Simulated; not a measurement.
# BrB, r2SCAN: a self-consistent calculation at fixed positions

Program: an electronic-structure code (development build), plane waves with its own PAW datasets. The cell is a known structure type with other elements put in, then strained and with its atoms displaced. It was generated, and needn't be a real material.

## Input

Lengths are in Å, energies in eV and positions fractional. Keys for the starting density, mixing and convergence are left out.

```yaml
crystal:
  lattice:
    - [-0.049133, 2.658962, 2.64562]
    - [2.607318, -0.021274, 2.61776]
    - [2.593136, 2.616921, -0.007092]
  atoms:
    - { symbol: Br, position: [0.977275, 0.972558, 0.038428] }
    - { symbol: B, position: [0.461947, 0.557726, 0.499913] }
kpoints:
  mp_grid: { grid: [6, 6, 6], shift: [0.0, 0.0, 0.0] }
magnetization:
  spin_polarized: false
scf:
  occupations: { method: fermi_dirac }
  lower_state_search: "off"
hamiltonian:
  pseudopotentials: { kind: paw }
  xc: r2scan
basis:
  ecutwfc: 500
```

## Result

- Free energy: -2946.2731 eV per cell, -1473.1365 eV per atom (its zero depends on the PAW datasets)
- Energy extrapolated to zero smearing: -2946.2715 eV per cell
- Valence electrons: 10
- k-points at the start of the run: 112
- Spin: not polarised

Electrons near each atom are the smooth valence density's integral over a sphere (radii in Å: Br 1.40, B 1.15). The spheres may overlap, only waves up to 11 Å⁻¹ are summed, and the values aren't ionic charges.

| Atom | Electrons |
|---|---|
| Br 1 | 6.05 |
| B 2 | 2.10 |

Long-wave Fourier components of the smooth valence density, as its integral over the cell times exp(-iG·r), in electrons:

| h k l | d, Å | Re | Im |
|---|---|---|---|
| 1 0 0 | 3.090 | 1.71 | 0.14 |
| 0 1 0 | 3.046 | 1.67 | 0.86 |
| 0 0 1 | 3.025 | 1.56 | -0.65 |
| 1 1 1 | 3.014 | 1.62 | 0.33 |
| 1 0 1 | 2.648 | 3.06 | -0.04 |
| 1 1 0 | 2.635 | 2.94 | 0.61 |
| 0 1 1 | 2.624 | 2.97 | -0.42 |
| 1 -1 0 | 1.887 | 0.77 | 0.10 |
| 2 1 1 | 1.875 | 0.76 | 0.15 |
| 1 0 -1 | 1.872 | 0.72 | 0.26 |
| 0 1 -1 | 1.861 | 0.68 | 0.15 |
| 1 2 1 | 1.847 | 0.66 | 0.04 |
| 1 1 2 | 1.842 | 0.67 | -0.10 |
| 2 0 1 | 1.611 | -0.08 | 0.00 |

This state isn't known to be the ground state.
